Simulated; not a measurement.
# As2Cs2H4O8, a composed functional: a self-consistent calculation at fixed positions

Program: an electronic-structure code (development build), plane waves with its own PAW datasets. The cell is disordered. It was generated, and needn't be a real material.

## Input

Lengths are in Å, energies in eV and positions fractional. Keys for the starting density, mixing and convergence are left out.

```yaml
crystal:
  lattice:
    - [7.553498, -0.246225, -0.697549]
    - [1.246233, 5.711791, 0.56691]
    - [-0.074242, -2.182266, 5.899491]
  atoms:
    - { symbol: As, position: [0.57384, 0.873347, 0.341846] }
    - { symbol: As, position: [0.289675, 0.90332, 0.733068] }
    - { symbol: Cs, position: [0.223271, 0.508929, 0.045764] }
    - { symbol: Cs, position: [0.93834, 0.191183, 0.447782] }
    - { symbol: H, position: [0.814375, 0.533542, 0.909225] }
    - { symbol: H, position: [0.824981, 0.272892, 0.012509] }
    - { symbol: H, position: [0.443738, 0.644816, 0.44786] }
    - { symbol: H, position: [0.753308, 0.672098, 0.745544] }
    - { symbol: O, position: [0.954316, 0.740359, 0.676566] }
    - { symbol: O, position: [0.570112, 0.04706, 0.985647] }
    - { symbol: O, position: [0.521861, 0.588578, 0.694192] }
    - { symbol: O, position: [0.861087, 0.667741, 0.294262] }
    - { symbol: O, position: [0.792832, 0.00852, 0.839381] }
    - { symbol: O, position: [0.529667, 0.262666, 0.315293] }
    - { symbol: O, position: [0.302734, 0.03285, 0.205859] }
    - { symbol: O, position: [0.671938, 0.519485, 0.099096] }
kpoints:
  mp_grid: { grid: [3, 3, 3], shift: [0.5, 0.0, 0.0] }
magnetization:
  spin_polarized: false
scf:
  occupations: { method: fermi_dirac }
  lower_state_search: "off"
hamiltonian:
  pseudopotentials: { kind: paw }
  xc: { exchange: { rpbe: 0.86, rpw86: 0.14 }, correlation: lda }
basis:
  ecutwfc: 420
```

## Result

- Free energy: -25965.2978 eV per cell, -1622.8311 eV per atom (its zero depends on the PAW datasets)
- Energy extrapolated to zero smearing: -25965.1291 eV per cell
- Valence electrons: 100
- k-points at the start of the run: 14
- Spin: not polarised

Electrons near each atom are the smooth valence density's integral over a sphere (radii in Å: As 1.40, Cs 1.40, H 0.66, O 0.95). The spheres may overlap, only waves up to 11 Å⁻¹ are summed, and the values aren't ionic charges.

| Atom | Electrons |
|---|---|
| As 1 | 13.43 |
| As 2 | 13.41 |
| Cs 3 | 6.72 |
| Cs 4 | 6.72 |
| H 5 | 0.47 |
| H 6 | 0.44 |
| H 7 | 0.51 |
| H 8 | 0.43 |
| O 9 | 5.29 |
| O 10 | 5.24 |
| O 11 | 5.31 |
| O 12 | 5.33 |
| O 13 | 5.26 |
| O 14 | 5.28 |
| O 15 | 5.36 |
| O 16 | 5.31 |

Long-wave Fourier components of the smooth valence density, as its integral over the cell times exp(-iG·r), in electrons:

| h k l | d, Å | Re | Im |
|---|---|---|---|
| 1 0 0 | 7.470 | -18.2 | 6.09 |
| 0 0 1 | 6.085 | -1.35 | -4.68 |
| 0 1 0 | 5.620 | 16.3 | 17.2 |
| 1 1 0 | 4.867 | -8.54 | -9.08 |
| 1 0 -1 | 4.829 | -12.8 | -12.2 |
| 0 1 -1 | 4.730 | 4.50 | -9.87 |
| 1 0 1 | 4.615 | 8.10 | 7.11 |
| 1 1 -1 | 4.335 | -1.58 | -11.1 |
| 1 -1 0 | 4.190 | -8.14 | -3.72 |
| 2 0 0 | 3.735 | -0.20 | 1.79 |
| 1 -1 1 | 3.727 | -1.54 | -4.11 |
| 0 1 1 | 3.710 | -12.9 | -1.70 |
| 1 1 1 | 3.425 | 1.10 | 24.9 |
| 2 1 0 | 3.359 | -6.55 | 1.92 |

This state isn't known to be the ground state.
